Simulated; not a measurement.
# Tm3P5, r2SCAN: a self-consistent calculation at fixed positions

Program: an electronic-structure code (development build), plane waves with its own PAW datasets. The system is an isolated atom, molecule or cluster in a periodic box.

## Input

Lengths are in Å, energies in eV and positions fractional. Keys for the starting density, mixing and convergence are left out.

```yaml
crystal:
  lattice:
    - [14.330315, 0.0, 0.0]
    - [0.0, 13.188546, 0.0]
    - [0.0, 0.0, 12.407404]
  atoms:
    - { symbol: Tm, position: [0.528939823, 0.496266912, 0.454916787] }
    - { symbol: P, position: [0.337340059, 0.525303814, 0.45732607] }
    - { symbol: P, position: [0.497855471, 0.408670533, 0.652325382] }
    - { symbol: P, position: [0.558662163, 0.672917743, 0.55463679] }
    - { symbol: P, position: [0.486471992, 0.327082257, 0.347674618] }
    - { symbol: P, position: [0.698978049, 0.46563683, 0.450186582] }
    - { symbol: Tm, position: [0.312347399, 0.443250297, 0.645236742] }
    - { symbol: Tm, position: [0.301021951, 0.365972489, 0.349734576] }
kpoints:
  mp_grid: { grid: [1, 1, 1], shift: [0.0, 0.0, 0.0] }
magnetization:
  spin_polarized: false
scf:
  occupations: { method: gaussian, width: 0.0111 }
  lower_state_search: standard
hamiltonian:
  pseudopotentials: { kind: paw }
  xc: r2scan
basis:
  ecutwfc: 500
```

## Result

- Free energy: -42551.5483 eV per cell, -5318.9435 eV per atom (its zero depends on the PAW datasets)
- Energy extrapolated to zero smearing: -42551.5438 eV per cell
- Valence electrons: 94
- k-points at the start of the run: 1
- Spin: not polarised

Electrons near each atom are the smooth valence density's integral over a sphere (radii in Å: Tm 1.40, P 1.39). The spheres may overlap, only waves up to 11 Å⁻¹ are summed, and the values aren't ionic charges.

| Atom | Electrons |
|---|---|
| Tm 1 | 21.02 |
| P 2 | 4.46 |
| P 3 | 4.11 |
| P 4 | 3.90 |
| P 5 | 4.16 |
| P 6 | 4.01 |
| Tm 7 | 20.90 |
| Tm 8 | 20.92 |

Long-wave Fourier components of the smooth valence density, as its integral over the cell times exp(-iG·r), in electrons:

| h k l | d, Å | Re | Im |
|---|---|---|---|
| 1 0 0 | 14.330 | -56.3 | -35.5 |
| 0 1 0 | 13.188 | -75.9 | -27.6 |
| 0 0 1 | 12.407 | -67.4 | -7.82 |
| 1 1 0 | 9.704 | 23.6 | 39.0 |
| 1 -1 0 | 9.704 | 68.1 | 16.1 |
| 1 0 1 | 9.380 | 42.4 | 23.5 |
| 1 0 -1 | 9.380 | 43.2 | 14.4 |
| 0 1 1 | 9.037 | 46.0 | 16.9 |
| 0 1 -1 | 9.037 | 65.8 | 12.4 |
| 1 1 1 | 7.644 | -23.1 | -16.6 |
| 1 1 -1 | 7.644 | -22.9 | -23.6 |
| 1 -1 1 | 7.644 | -57.7 | -17.7 |
| 1 -1 -1 | 7.644 | -39.8 | -1.03 |
| 2 0 0 | 7.165 | -5.23 | 19.5 |

This state isn't known to be the ground state.
